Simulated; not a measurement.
# Ti2N2Br2, a composed functional: a self-consistent calculation at fixed positions

Program: an electronic-structure code (development build), plane waves with its own PAW datasets. The cell is strained, with displaced atoms. It was generated, and needn't be a real material.

## Input

Lengths are in Å, energies in eV and positions fractional. Keys for the starting density, mixing and convergence are left out.

```yaml
crystal:
  lattice:
    - [3.899511, 0.020669, 0.007577]
    - [0.017627, 3.330611, -0.015234]
    - [0.016076, -0.0379, 8.397775]
  atoms:
    - { symbol: Ti, position: [0.005787, 0.479032, 0.083771], spin: 1.0 }
    - { symbol: Ti, position: [0.494148, 0.995371, 0.915831], spin: 1.0 }
    - { symbol: "N", position: [0.002586, 0.99945, 0.943967] }
    - { symbol: "N", position: [0.505079, 0.502949, 0.050823] }
    - { symbol: Br, position: [0.021617, 0.975539, 0.333746] }
    - { symbol: Br, position: [0.502185, 0.484437, 0.668189] }
kpoints:
  mp_grid: { grid: [3, 3, 1], shift: [0, 0, 0] }
magnetization:
  spin_polarized: true
scf:
  occupations: { method: fermi_dirac, width: 0.0758 }
hamiltonian:
  pseudopotentials: { kind: paw }
  xc:
    exchange: pbe
    correlation: pbe
    exx: { coeff: 0.102, omega: 0.23 }
basis:
  ecutwfc: 420
```

## Result

The hybrid ran on the mesh above. Its free energy and density were then corrected to a 5×5×2 mesh, by adding the change that a PBE run showed between the two meshes.

- Free energy: -11342.8048 eV per cell, -1890.4675 eV per atom (its zero depends on the PAW datasets)
- Valence electrons: 48
- k-points at the start of the run: 5
- Spin: collinear, with every site's spin moment under 0.01 μB

Electrons near each atom are the smooth valence density's integral over a sphere (radii in Å: Ti 1.40, N 1.02, Br 1.40). The spheres may overlap, only waves up to 11 Å⁻¹ are summed, and the values aren't ionic charges.

| Atom | Electrons |
|---|---|
| Ti 1 | 11.54 |
| Ti 2 | 11.61 |
| N 3 | 5.03 |
| N 4 | 5.04 |
| Br 5 | 6.08 |
| Br 6 | 6.08 |

Long-wave Fourier components of the smooth valence density, as the integral over the cell of the density times exp(-iG·r), in electrons:

| h k l | d, Å | Re | Im |
|---|---|---|---|
| 0 0 1 | 8.398 | 21.8 | 0.21 |
| 0 0 2 | 4.199 | 10.7 | 0.30 |
| 1 0 0 | 3.899 | -0.04 | -1.07 |
| 1 0 1 | 3.542 | -0.47 | -12.1 |
| 1 0 -1 | 3.531 | 0.35 | 11.6 |
| 0 1 0 | 3.330 | 0.04 | -0.53 |
| 0 1 -1 | 3.106 | -0.12 | -5.08 |
| 0 1 1 | 3.086 | 0.09 | 3.74 |
| 1 0 2 | 2.863 | 0.39 | -3.57 |
| 1 0 -2 | 2.852 | -0.47 | 3.48 |
| 0 0 3 | 2.799 | 8.50 | 0.08 |
| 0 1 -2 | 2.621 | 1.23 | -18.9 |
| 0 1 2 | 2.598 | -1.37 | 17.9 |
| 1 1 0 | 2.546 | -2.53 | -1.00 |

This state isn't known to be the ground state. A hybrid can settle in a wrong state on a partly filled d or f shell, so these values are doubtful.
